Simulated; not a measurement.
# P4V2Ag2, PBEsol +U: a self-consistent calculation at fixed positions

Program: an electronic-structure code (development build), plane waves with its own PAW datasets. The cell is a known structure type with other elements put in, at an estimated volume. It was generated, and needn't be a real material.

## Input

Lengths are in Å, energies in eV and positions fractional. Keys for the starting density, mixing and convergence are left out.

```yaml
crystal:
  lattice:
    - [2.78838362, 3.61953555, 0.0]
    - [0.0, 3.61953555, 6.14427405]
    - [2.78838362, 0.0, 6.14427405]
  atoms:
    - { symbol: P, position: [0.1105, 0.3895, 0.3895] }
    - { symbol: P, position: [0.6105, 0.8895, 0.8895] }
    - { symbol: V, position: [0.4805, 0.5195, 0.0195], spin: 2, spin_axis: [-0.55306, 0.70951, 0.43672] }
    - { symbol: V, position: [0.9805, 0.0195, 0.5195], spin: 2, spin_axis: [-0.20637, -0.95198, -0.22618] }
    - { symbol: Ag, position: [0.019, 0.481, 0.981] }
    - { symbol: Ag, position: [0.519, 0.981, 0.481] }
    - { symbol: P, position: [0.39, 0.61, 0.61] }
    - { symbol: P, position: [0.89, 0.11, 0.11] }
kpoints:
  mp_grid: { grid: [4, 4, 4], shift: [0.0, 0.5, 0.5] }
magnetization:
  noncollinear: true
  spin_orbit: false
scf:
  occupations: { method: fermi_dirac }
hamiltonian:
  pseudopotentials: { kind: paw }
  xc: pbesol
  hubbard:
    projectors: all-electron-ortho-atomic
    sites: [{ species: V, l: d, u_eff: 1.41 }]
basis:
  ecutwfc: 420
```

## Result

- Free energy: -23764.6231 eV per cell, -2970.5779 eV per atom (its zero depends on the PAW datasets)
- Energy extrapolated to zero smearing: -23764.5666 eV per cell
- Valence electrons: 84
- k-points at the start of the run: 64
- Spin: spinor wavefunctions
- Total spin moment of the cell: about (-2.2, -0.7, 0.6) μB

Electrons near each atom are the smooth valence density's integral over a sphere (radii in Å: P 1.39, V 1.40, Ag 1.40). The spheres may overlap, only waves up to 11 Å⁻¹ are summed, and the values aren't ionic charges. The spin moments are the program's own, under a smooth weight round each atom that overlaps its neighbours', so an atom can show some of a neighbour's spin and they needn't add up to the total.

| Atom | Electrons | Spin moment (x, y, z), μB |
|---|---|---|
| P 1 | 4.74 | 0.03, 0.01, -0.01 |
| P 2 | 4.74 | 0.03, 0.01, -0.01 |
| V 3 | 13.38 | -0.99, -0.32, 0.27 |
| V 4 | 13.38 | -0.99, -0.32, 0.27 |
| Ag 5 | 19.24 | -0.09, -0.03, 0.03 |
| Ag 6 | 19.24 | -0.09, -0.03, 0.03 |
| P 7 | 4.75 | 0.01, 0.01, 0.00 |
| P 8 | 4.75 | 0.01, 0.01, 0.00 |

Eigenvalues of the Hubbard occupation matrices (spin and orbital together):

- V 3 3d: 0.19 0.26 0.31 0.32 0.36 0.52 0.53 0.54 0.57 0.63
- V 4 3d: 0.19 0.26 0.31 0.32 0.36 0.52 0.53 0.54 0.57 0.63

Long-wave Fourier components of the smooth valence density, as its integral over the cell times exp(-iG·r), in electrons:

| h k l | d, Å | Re | Im |
|---|---|---|---|
| 0 1 1 | 6.144 | -52.4 | -2.45 |
| 1 1 0 | 3.619 | -9.13 | 0.00 |
| 1 0 -1 | 3.119 | 8.41 | -2.81 |
| 1 2 1 | 3.119 | 8.41 | 2.81 |
| 0 2 2 | 3.072 | 31.0 | 3.72 |
| 1 0 1 | 2.788 | 7.67 | 0.00 |
| 1 1 2 | 2.539 | -6.88 | -13.2 |
| 1 -1 0 | 2.539 | -6.88 | 13.2 |
| 1 3 2 | 2.342 | -5.80 | -16.3 |
| 1 -1 -2 | 2.342 | -5.80 | 16.3 |
| 0 1 -1 | 2.209 | -29.0 | 0.00 |
| 2 1 1 | 2.209 | -29.0 | 0.00 |
| 0 0 2 | 2.079 | 28.8 | 1.23 |
| 0 2 0 | 2.079 | 28.8 | 1.23 |

This state isn't known to be the ground state.
